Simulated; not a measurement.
# ZrInAu2, PBE0 with spin-orbit coupling: a self-consistent calculation at fixed positions

Program: an electronic-structure code (development build), plane waves with its own PAW datasets. The cell is strained, with displaced atoms. It was generated, and needn't be a real material.

## Input

Lengths are in Å, energies in eV and positions fractional. Keys for the starting density, mixing and convergence are left out.

```yaml
crystal:
  lattice:
    - [0.192295, 3.52665, 3.335502]
    - [3.368959, 0.211269, 3.316527]
    - [3.427271, 3.565988, 0.152957]
  atoms:
    - { symbol: Zr, position: [0.549249, 0.494226, 0.42967] }
    - { symbol: In, position: [0.942247, 0.075534, 0.02757] }
    - { symbol: Au, position: [0.204637, 0.311612, 0.22203] }
    - { symbol: Au, position: [0.733108, 0.746463, 0.745783] }
kpoints:
  mp_grid: { grid: [3, 3, 3], shift: [0, 0, 0] }
magnetization:
  noncollinear: true
  spin_orbit: true
scf:
  occupations: { method: cold, width: 0.0128 }
hamiltonian:
  pseudopotentials: { kind: paw_fr }
  xc: pbe0
basis:
  ecutwfc: 420
```

## Result

The hybrid ran on the mesh above. Its free energy and density were then corrected to a 5×5×5 mesh, by adding the change that a PBE run showed between the two meshes.

- Free energy: -36109.9629 eV per cell, -9027.4907 eV per atom (its zero depends on the PAW datasets)
- Valence electrons: 63
- k-points at the start of the run: 14
- Spin: spinor wavefunctions, with every site's spin moment under 0.01 μB

Electrons near each atom are the smooth valence density's integral over a sphere (radii in Å: Zr 1.40, In 1.40, Au 1.40). The spheres may overlap, only waves up to 11 Å⁻¹ are summed, and the values aren't ionic charges.

| Atom | Electrons |
|---|---|
| Zr 1 | 10.15 |
| In 2 | 11.75 |
| Au 3 | 18.10 |
| Au 4 | 18.14 |

Long-wave Fourier components of the smooth valence density, as its integral over the cell times exp(-iG·r), in electrons:

| h k l | d, Å | Re | Im |
|---|---|---|---|
| 1 1 1 | 4.054 | 2.42 | -3.85 |
| 0 0 1 | 3.812 | 4.27 | -4.57 |
| 1 0 0 | 3.757 | 3.83 | 5.96 |
| 0 1 0 | 3.735 | -4.86 | -3.36 |
| 1 0 1 | 3.430 | -9.61 | -5.05 |
| 0 1 1 | 3.293 | -12.8 | 0.19 |
| 1 1 0 | 3.245 | -10.7 | -3.00 |
| 1 1 2 | 2.467 | 27.8 | 3.88 |
| 2 1 1 | 2.417 | 28.0 | 5.55 |
| 1 2 1 | 2.357 | 25.7 | -4.36 |
| 0 1 -1 | 2.301 | 25.2 | -7.95 |
| 1 -1 0 | 2.294 | 22.9 | 8.99 |
| 1 0 -1 | 2.268 | 24.6 | 1.87 |
| 2 1 2 | 2.132 | 3.58 | -0.77 |

This state isn't known to be the ground state.
